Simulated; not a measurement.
# Sb4Se4I4, r2SCAN: a self-consistent calculation at fixed positions

Program: an electronic-structure code (development build), plane waves with its own PAW datasets. The cell is a crystal's, with a point defect. It was generated, and needn't be a real material. It carries a charge of +2 e.

## Input

Lengths are in Å, energies in eV and positions fractional. Keys for the starting density, mixing and convergence are left out.

```yaml
crystal:
  lattice:
    - [8.234264, -0.025676, -0.013196]
    - [-0.012183, 4.177856, -0.015543]
    - [-0.015797, -0.039214, 10.108912]
  atoms:
    - { symbol: Sb, position: [0.124247, 0.292608, 0.149473] }
    - { symbol: Sb, position: [0.366033, 0.722499, 0.615116] }
    - { symbol: Sb, position: [0.605713, 0.288046, 0.356199] }
    - { symbol: Se, position: [0.894273, 0.756816, 0.843769] }
    - { symbol: Se, position: [0.828943, 0.213163, 0.024435] }
    - { symbol: Sb, position: [0.666332, 0.713967, 0.558012] }
    - { symbol: Se, position: [0.339446, 0.263423, 0.445899] }
    - { symbol: Se, position: [0.165632, 0.782856, 0.949784] }
    - { symbol: I, position: [0.496315, 0.375092, 0.78567] }
    - { symbol: I, position: [0.980105, 0.707765, 0.325459] }
    - { symbol: I, position: [0.985884, 0.217036, 0.663203] }
    - { symbol: I, position: [0.515482, 0.731163, 0.135534] }
kpoints:
  mp_grid: { grid: [3, 4, 2], shift: [0.0, 0.5, 0.0] }
magnetization:
  spin_polarized: false
scf:
  occupations: { method: fermi_dirac }
  lower_state_search: "off"
hamiltonian:
  pseudopotentials: { kind: paw }
  xc: r2scan
total_charge: 2
basis:
  ecutwfc: 500
```

## Result

- Free energy: -78036.4908 eV per cell, -6503.0409 eV per atom (its zero depends on the PAW datasets)
- Energy extrapolated to zero smearing: -78036.4155 eV per cell
- Valence electrons: 190
- k-points at the start of the run: 12
- Spin: not polarised

Electrons near each atom are the smooth valence density's integral over a sphere (radii in Å: Sb 1.40, Se 1.40, I 1.40). The spheres may overlap, only waves up to 11 Å⁻¹ are summed, and the values aren't ionic charges.

| Atom | Electrons |
|---|---|
| Sb 1 | 12.78 |
| Sb 2 | 13.25 |
| Sb 3 | 13.07 |
| Se 4 | 14.67 |
| Se 5 | 14.71 |
| Sb 6 | 13.14 |
| Se 7 | 15.17 |
| Se 8 | 14.82 |
| I 9 | 15.14 |
| I 10 | 15.05 |
| I 11 | 14.95 |
| I 12 | 14.96 |

Long-wave Fourier components of the smooth valence density, as the integral over the cell of the density times exp(-iG·r), in electrons:

| h k l | d, Å | Re | Im |
|---|---|---|---|
| 0 0 1 | 10.109 | -1.89 | 4.92 |
| 1 0 0 | 8.234 | 1.34 | 1.68 |
| 1 0 -1 | 6.394 | 26.4 | 1.02 |
| 1 0 1 | 6.374 | 21.8 | 4.95 |
| 0 0 2 | 5.054 | 4.98 | -3.26 |
| 1 0 -2 | 4.314 | 1.48 | -12.4 |
| 1 0 2 | 4.301 | -8.71 | 4.14 |
| 0 1 0 | 4.178 | -16.0 | 3.84 |
| 2 0 0 | 4.117 | 29.6 | 6.66 |
| 0 1 -1 | 3.871 | 15.9 | 7.01 |
| 0 1 1 | 3.851 | -1.43 | 8.86 |
| 2 0 -1 | 3.817 | 20.1 | -8.26 |
| 2 0 1 | 3.809 | -25.0 | -5.82 |
| 1 -1 0 | 3.735 | 15.7 | -0.82 |

This state isn't known to be the ground state.
